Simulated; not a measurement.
# Si2Cu4S8Ag2, r2SCAN: a self-consistent calculation at fixed positions

Program: an electronic-structure code (development build), plane waves with its own PAW datasets. The cell is a known structure type with other elements put in, at an estimated volume. It was generated, and needn't be a real material.

## Input

Lengths are in Å, energies in eV and positions fractional. Keys for the starting density, mixing and convergence are left out.

```yaml
crystal:
  lattice:
    - [7.467292, 0.0, 0.0]
    - [0.0, 6.366849, 0.0]
    - [0.0, 0.0, 6.140865]
  atoms:
    - { symbol: Si, position: [0.0, 0.6667, 0.375] }
    - { symbol: Si, position: [0.5, 0.3333, 0.875] }
    - { symbol: Cu, position: [0.25, 0.1667, 0.375] }
    - { symbol: Cu, position: [0.25, 0.8333, 0.875] }
    - { symbol: Cu, position: [0.75, 0.1667, 0.375] }
    - { symbol: Cu, position: [0.75, 0.8333, 0.875] }
    - { symbol: S, position: [0.0, 0.6667, 0.0] }
    - { symbol: S, position: [0.5, 0.3333, 0.5] }
    - { symbol: S, position: [0.25, 0.1667, 0.0] }
    - { symbol: S, position: [0.25, 0.8333, 0.5] }
    - { symbol: S, position: [0.75, 0.1667, 0.0] }
    - { symbol: S, position: [0.75, 0.8333, 0.5] }
    - { symbol: S, position: [0.0, 0.3333, 0.5] }
    - { symbol: S, position: [0.5, 0.6667, 0.0] }
    - { symbol: Ag, position: [0.0, 0.3333, 0.875] }
    - { symbol: Ag, position: [0.5, 0.6667, 0.375] }
kpoints:
  mp_grid: { grid: [3, 3, 3], shift: [0.5, 0.5, 0.5] }
magnetization:
  spin_polarized: false
scf:
  occupations: { method: fermi_dirac }
  lower_state_search: "off"
hamiltonian:
  pseudopotentials: { kind: paw }
  xc: r2scan
basis:
  ecutwfc: 500
```

## Result

- Free energy: -50262.6200 eV per cell, -3141.4138 eV per atom (its zero depends on the PAW datasets)
- Energy extrapolated to zero smearing: -50262.4963 eV per cell
- Valence electrons: 170
- k-points at the start of the run: 8
- Spin: not polarised

Electrons near each atom are the smooth valence density's integral over a sphere (radii in Å: Si 1.40, Cu 1.40, S 1.32, Ag 1.40). The spheres may overlap, only waves up to 11 Å⁻¹ are summed, and the values aren't ionic charges.

| Atom | Electrons |
|---|---|
| Si 1 | 3.46 |
| Si 2 | 3.46 |
| Cu 3 | 18.81 |
| Cu 4 | 18.81 |
| Cu 5 | 18.81 |
| Cu 6 | 18.81 |
| S 7 | 5.58 |
| S 8 | 5.58 |
| S 9 | 5.57 |
| S 10 | 5.57 |
| S 11 | 5.57 |
| S 12 | 5.57 |
| S 13 | 5.57 |
| S 14 | 5.57 |
| Ag 15 | 18.63 |
| Ag 16 | 18.63 |

Long-wave Fourier components of the smooth valence density, as its integral over the cell times exp(-iG·r), in electrons:

| h k l | d, Å | Re | Im |
|---|---|---|---|
| 0 1 0 | 6.367 | 15.4 | 0.00 |
| 1 1 0 | 4.845 | 0.00 | -23.7 |
| 1 -1 0 | 4.845 | 0.00 | 23.7 |
| 1 0 1 | 4.743 | 19.3 | 19.3 |
| 1 0 -1 | 4.743 | 19.3 | -19.3 |
| 0 1 1 | 4.420 | -19.2 | 19.2 |
| 0 1 -1 | 4.420 | 19.2 | 19.2 |
| 1 1 1 | 3.804 | -9.16 | -9.07 |
| 1 1 -1 | 3.804 | -9.16 | 9.07 |
| 1 -1 1 | 3.804 | -9.16 | -9.07 |
| 1 -1 -1 | 3.804 | -9.16 | 9.07 |
| 2 0 0 | 3.734 | -31.5 | 0.00 |
| 2 1 0 | 3.221 | -56.1 | 0.00 |
| 2 -1 0 | 3.221 | -56.1 | 0.00 |

This state isn't known to be the ground state.
